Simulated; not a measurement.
# Si2Ag2Sr, a composed functional: a self-consistent calculation at fixed positions

Program: an electronic-structure code (development build), plane waves with its own PAW datasets. The cell matches entry 7209362 of the Crystallography Open Database, at 1.008 times its volume per atom.

## Input

Lengths are in Å, energies in eV and positions fractional. Keys for the starting density, mixing and convergence are left out.

```yaml
crystal:
  lattice:
    - [0.0, 4.391809, 0.0]
    - [4.391809, 0.0, 0.0]
    - [2.195904, 2.195904, -5.254127]
  atoms:
    - { symbol: Si, position: [0.389, 0.389, 0.222] }
    - { symbol: Si, position: [0.611, 0.611, 0.778] }
    - { symbol: Ag, position: [0.75, 0.25, 0.5] }
    - { symbol: Ag, position: [0.25, 0.75, 0.5] }
    - { symbol: Sr, position: [0.0, 0.0, 0.0] }
kpoints:
  mp_grid: { grid: [3, 3, 2], shift: [0, 0, 0] }
magnetization:
  spin_polarized: false
scf:
  occupations: { method: fermi_dirac }
hamiltonian:
  pseudopotentials: { kind: paw }
  xc:
    exchange: pbe
    correlation: pbe
    exx: { coeff: 0.326, omega: 0.314 }
basis:
  ecutwfc: 420
```

## Result

The hybrid ran on the mesh above. Its free energy and density were then corrected to a 5×5×4 mesh, by adding the change that a PBE run showed between the two meshes.

- Free energy: -20011.2932 eV per cell, -4002.2586 eV per atom (its zero depends on the PAW datasets)
- Valence electrons: 56
- k-points at the start of the run: 8
- Spin: not polarised

Electrons near each atom are the smooth valence density's integral over a sphere (radii in Å: Si 1.40, Ag 1.40, Sr 1.40). The spheres may overlap, only waves up to 11 Å⁻¹ are summed, and the values aren't ionic charges.

| Atom | Electrons |
|---|---|
| Si 1 | 3.36 |
| Si 2 | 3.36 |
| Ag 3 | 18.21 |
| Ag 4 | 18.21 |
| Sr 5 | 8.05 |

Long-wave Fourier components of the smooth valence density, as its integral over the cell times exp(-iG·r), in electrons:

| h k l | d, Å | Re | Im |
|---|---|---|---|
| 0 0 1 | 5.254 | -24.5 | 0.00 |
| 0 1 0 | 4.052 | 3.11 | 0.00 |
| 1 0 0 | 4.052 | 3.11 | 0.00 |
| 0 1 1 | 4.052 | 3.10 | 0.00 |
| 1 0 1 | 4.052 | 3.10 | 0.00 |
| 1 1 1 | 3.106 | -18.8 | 0.00 |
| 1 -1 0 | 3.106 | -18.9 | 0.00 |
| 0 1 2 | 2.738 | 4.81 | 0.00 |
| 0 1 -1 | 2.738 | 4.81 | 0.00 |
| 1 0 2 | 2.738 | 4.81 | 0.00 |
| 1 0 -1 | 2.738 | 4.81 | 0.00 |
| 1 1 0 | 2.673 | 27.3 | 0.00 |
| 1 1 2 | 2.673 | 27.3 | 0.00 |
| 1 -1 1 | 2.673 | 27.3 | 0.00 |

This state isn't known to be the ground state.
